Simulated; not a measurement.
# La2Ti2O6, r2SCAN: a self-consistent calculation at fixed positions

Program: an electronic-structure code (development build), plane waves with its own PAW datasets. The cell is a slab in vacuum. It was generated, and needn't be a real material.

## Input

Lengths are in Å, energies in eV and positions fractional. Keys for the starting density, mixing and convergence are left out.

```yaml
crystal:
  lattice:
    - [3.715829, 0.0, 0.0]
    - [0.116001, -3.877188, 0.0]
    - [0.0, 0.0, 19.245208]
  atoms:
    - { symbol: La, position: [0.020872, 0.975828, 0.059546], spin: 0.0 }
    - { symbol: La, position: [0.965213, 0.967751, 0.237268], spin: 0.0 }
    - { symbol: Ti, position: [0.503283, 0.416652, 0.146652], spin: 1.0 }
    - { symbol: Ti, position: [0.52074, 0.544457, 0.349741], spin: 1.0 }
    - { symbol: O, position: [0.567742, 0.422253, 0.052839], spin: 0.0 }
    - { symbol: O, position: [0.518082, 0.417964, 0.256646], spin: 0.0 }
    - { symbol: O, position: [0.494576, 0.96724, 0.153452], spin: 0.0 }
    - { symbol: O, position: [0.505119, 0.984627, 0.349742], spin: 0.0 }
    - { symbol: O, position: [0.04782, 0.48303, 0.148176], spin: 0.0 }
    - { symbol: O, position: [0.046224, 0.416043, 0.354402], spin: 0.0 }
kpoints:
  mp_grid: { grid: [5, 5, 1], shift: [0.5, 0.0, 0.0] }
magnetization:
  spin_polarized: true
scf:
  occupations: { method: methfessel_paxton, width: 0.0549 }
hamiltonian:
  pseudopotentials: { kind: paw }
  xc: r2scan
basis:
  ecutwfc: 500
```

## Result

- Free energy: -20962.6617 eV per cell, -2096.2662 eV per atom (its zero depends on the PAW datasets)
- Energy extrapolated to zero smearing: -20962.6619 eV per cell
- Valence electrons: 82
- k-points at the start of the run: 13
- Spin: collinear
- Total spin moment of the cell: about 0.7 μB

Electrons near each atom are the smooth valence density's integral over a sphere (radii in Å: La 1.40, Ti 1.40, O 0.95). The spheres may overlap, only waves up to 11 Å⁻¹ are summed, and the values aren't ionic charges. The spin moments are the program's own, from other spheres that don't overlap.

| Atom | Electrons | Spin moment, μB |
|---|---|---|
| La 1 | 8.31 | 0.03 |
| La 2 | 8.30 | 0.04 |
| Ti 3 | 13.29 | 0.21 |
| Ti 4 | 12.45 | 0.03 |
| O 5 | 5.76 | 0.01 |
| O 6 | 5.81 | 0.00 |
| O 7 | 5.93 | 0.00 |
| O 8 | 5.79 | 0.00 |
| O 9 | 5.95 | 0.00 |
| O 10 | 5.74 | 0.00 |

Long-wave Fourier components of the smooth valence density, as its integral over the cell times exp(-iG·r), in electrons:

| h k l | d, Å | Re | Im |
|---|---|---|---|
| 0 0 1 | 19.245 | 16.2 | -60.7 |
| 0 0 2 | 9.623 | -17.4 | -11.3 |
| 0 0 3 | 6.415 | 5.52 | -12.9 |
| 0 0 4 | 4.811 | -19.9 | -11.2 |
| 0 1 0 | 3.877 | -12.7 | -6.56 |
| 0 0 5 | 3.849 | -1.12 | 16.7 |
| 0 1 1 | 3.801 | -3.45 | 6.38 |
| 0 1 -1 | 3.801 | 5.78 | -13.8 |
| 1 0 0 | 3.714 | -15.9 | 1.44 |
| 1 0 1 | 3.647 | 1.56 | 13.7 |
| 1 0 -1 | 3.647 | -0.09 | -12.3 |
| 0 1 2 | 3.596 | -1.04 | -0.97 |
| 0 1 -2 | 3.596 | 7.48 | 2.56 |
| 1 0 2 | 3.465 | 5.28 | -1.53 |

This state isn't known to be the ground state.
